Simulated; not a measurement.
# Pb2Ti2O6, PBE +U: a self-consistent calculation at fixed positions

Program: an electronic-structure code (development build), plane waves with its own PAW datasets. The cell matches entry 2107529 of the Crystallography Open Database, at 0.999 times its volume per atom.

## Input

Lengths are in Å, energies in eV and positions fractional. Keys for the starting density, mixing and convergence are left out.

```yaml
crystal:
  lattice:
    - [3.96210599, 0.0, 0.0]
    - [0.0, 7.92421198, 0.0]
    - [0.0, 0.0, 3.96210599]
  symmetry: { detect: false, time_reversal: true }
  atoms:
    - { symbol: Pb, position: [0.0, 0.0, 0.0] }
    - { symbol: Pb, position: [0.0, 0.5, 0.0] }
    - { symbol: Ti, position: [0.5, 0.25, 0.5], spin: 1.0 }
    - { symbol: Ti, position: [0.5, 0.75, 0.5], spin: 1.0 }
    - { symbol: O, position: [0.0, 0.25, 0.5] }
    - { symbol: O, position: [0.0, 0.75, 0.5] }
    - { symbol: O, position: [0.5, 0.0, 0.5] }
    - { symbol: O, position: [0.5, 0.5, 0.5] }
    - { symbol: O, position: [0.5, 0.25, 0.0] }
    - { symbol: O, position: [0.5, 0.75, 0.0] }
kpoints:
  mp_grid: { grid: [5, 3, 5], shift: [0.5, 0.0, 0.5] }
magnetization:
  spin_polarized: true
scf:
  occupations: { method: fermi_dirac, width: 0.0697 }
  lower_state_search: standard
hamiltonian:
  pseudopotentials: { kind: paw }
  xc: pbe
  hubbard:
    projectors: all-electron-ortho-atomic
    sites:
      - { species: Ti, l: d, u_eff: 1.57 }
      - { species: O, l: p, u_eff: 6.69 }
    v: [{ species: [Ti, O], l: [d, p], v: 1.51, r_cut: 2.377 }]
total_charge: 2
basis:
  ecutwfc: 420
```

## Result

- Free energy: -32228.1720 eV per cell, -3222.8172 eV per atom (its zero depends on the PAW datasets)
- Energy extrapolated to zero smearing: -32228.1720 eV per cell
- Valence electrons: 86
- k-points at the start of the run: 38
- Spin: collinear
- Total spin moment of the cell: about -2.0 μB

Electrons near each atom are the smooth valence density's integral over a sphere (radii in Å: Pb 1.40, Ti 1.40, O 0.95). The spheres may overlap, only waves up to 11 Å⁻¹ are summed, and the values aren't ionic charges. The spin moments are the program's own, from other spheres that don't overlap.

| Atom | Electrons | Spin moment, μB |
|---|---|---|
| Pb 1 | 11.60 | -0.01 |
| Pb 2 | 11.60 | -0.01 |
| Ti 3 | 11.54 | 0.08 |
| Ti 4 | 11.54 | 0.08 |
| O 5 | 5.53 | -0.74 |
| O 6 | 5.70 | -0.04 |
| O 7 | 5.68 | -0.19 |
| O 8 | 5.68 | -0.19 |
| O 9 | 5.70 | -0.04 |
| O 10 | 5.53 | -0.74 |

Long-wave Fourier components of the smooth valence density, as its integral over the cell times exp(-iG·r), in electrons:

| h k l | d, Å | Re | Im |
|---|---|---|---|
| 0 0 1 | 3.962 | -8.62 | 0.00 |
| 0 2 0 | 3.962 | -8.46 | 0.00 |
| 1 0 0 | 3.962 | -8.62 | 0.00 |
| 0 1 1 | 3.544 | 0.00 | -0.47 |
| 0 1 -1 | 3.544 | 0.00 | -0.47 |
| 1 1 0 | 3.544 | 0.00 | 0.47 |
| 1 -1 0 | 3.544 | 0.00 | -0.47 |
| 0 2 1 | 2.802 | 18.5 | 0.00 |
| 0 2 -1 | 2.802 | 18.5 | 0.00 |
| 1 0 1 | 2.802 | 18.9 | 0.00 |
| 1 0 -1 | 2.802 | 18.9 | 0.00 |
| 1 2 0 | 2.802 | 18.5 | 0.00 |
| 1 -2 0 | 2.802 | 18.5 | 0.00 |
| 1 2 1 | 2.288 | 21.2 | 0.00 |

This state isn't known to be the ground state.
